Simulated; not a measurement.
# Na2Ge2Au2, revPBE: a self-consistent calculation at fixed positions

Program: an electronic-structure code (development build), plane waves with its own PAW datasets. The cell matches entry 1510167 of the Crystallography Open Database, at 1.036 times its volume per atom.

## Input

Lengths are in Å, energies in eV and positions fractional. Keys for the starting density, mixing and convergence are left out.

```yaml
crystal:
  lattice:
    - [-2.237263, 3.661987, 3.810227]
    - [4.474525, 0.0, 0.0]
    - [2.237263, 3.661987, -3.810227]
  atoms:
    - { symbol: Na, position: [0.5913, 0.5913, 0.4087] }
    - { symbol: Na, position: [0.2201, 0.7201, 0.7799] }
    - { symbol: Ge, position: [0.64643, 0.32323, 0.99997] }
    - { symbol: Ge, position: [3.0e-05, 0.32323, 0.35357] }
    - { symbol: Au, position: [0.2028, 0.0, 0.2028] }
    - { symbol: Au, position: [0.7972, 0.0, 0.7972] }
kpoints:
  mp_grid: { grid: [4, 5, 4], shift: [0.5, 0.0, 0.5] }
magnetization:
  spin_polarized: false
scf:
  occupations: { method: fermi_dirac }
  lower_state_search: "off"
hamiltonian:
  pseudopotentials: { kind: paw }
  xc: revpbe
basis:
  ecutwfc: 420
```

## Result

- Free energy: -37895.5557 eV per cell, -6315.9259 eV per atom (its zero depends on the PAW datasets)
- Energy extrapolated to zero smearing: -37895.5272 eV per cell
- Valence electrons: 84
- k-points at the start of the run: 26
- Spin: not polarised

Electrons near each atom are the smooth valence density's integral over a sphere (radii in Å: Na 1.40, Ge 1.40, Au 1.40). The spheres may overlap, only waves up to 11 Å⁻¹ are summed, and the values aren't ionic charges.

| Atom | Electrons |
|---|---|
| Na 1 | 8.36 |
| Na 2 | 8.32 |
| Ge 3 | 12.91 |
| Ge 4 | 12.91 |
| Au 5 | 17.90 |
| Au 6 | 17.90 |

Long-wave Fourier components of the smooth valence density, as its integral over the cell times exp(-iG·r), in electrons:

| h k l | d, Å | Re | Im |
|---|---|---|---|
| 0 0 1 | 5.280 | 9.04 | -6.20 |
| 1 0 0 | 5.280 | 9.04 | 6.20 |
| 0 1 0 | 3.858 | 10.9 | -8.50 |
| 1 -1 -1 | 3.858 | 10.9 | -8.50 |
| 0 1 1 | 3.818 | -1.55 | 0.00 |
| 1 -1 0 | 3.818 | -1.55 | 0.00 |
| 1 0 -1 | 3.810 | 10.9 | 8.02 |
| 1 0 1 | 3.662 | -21.3 | 0.00 |
| 1 -1 -2 | 2.697 | 19.5 | -9.84 |
| 2 -1 -1 | 2.697 | 19.5 | -9.84 |
| 0 1 -1 | 2.697 | 19.5 | -9.84 |
| 1 1 0 | 2.697 | 19.5 | -9.84 |
| 1 -1 1 | 2.656 | -18.9 | -19.3 |
| 2 -1 0 | 2.656 | -18.9 | 19.3 |

This state isn't known to be the ground state.
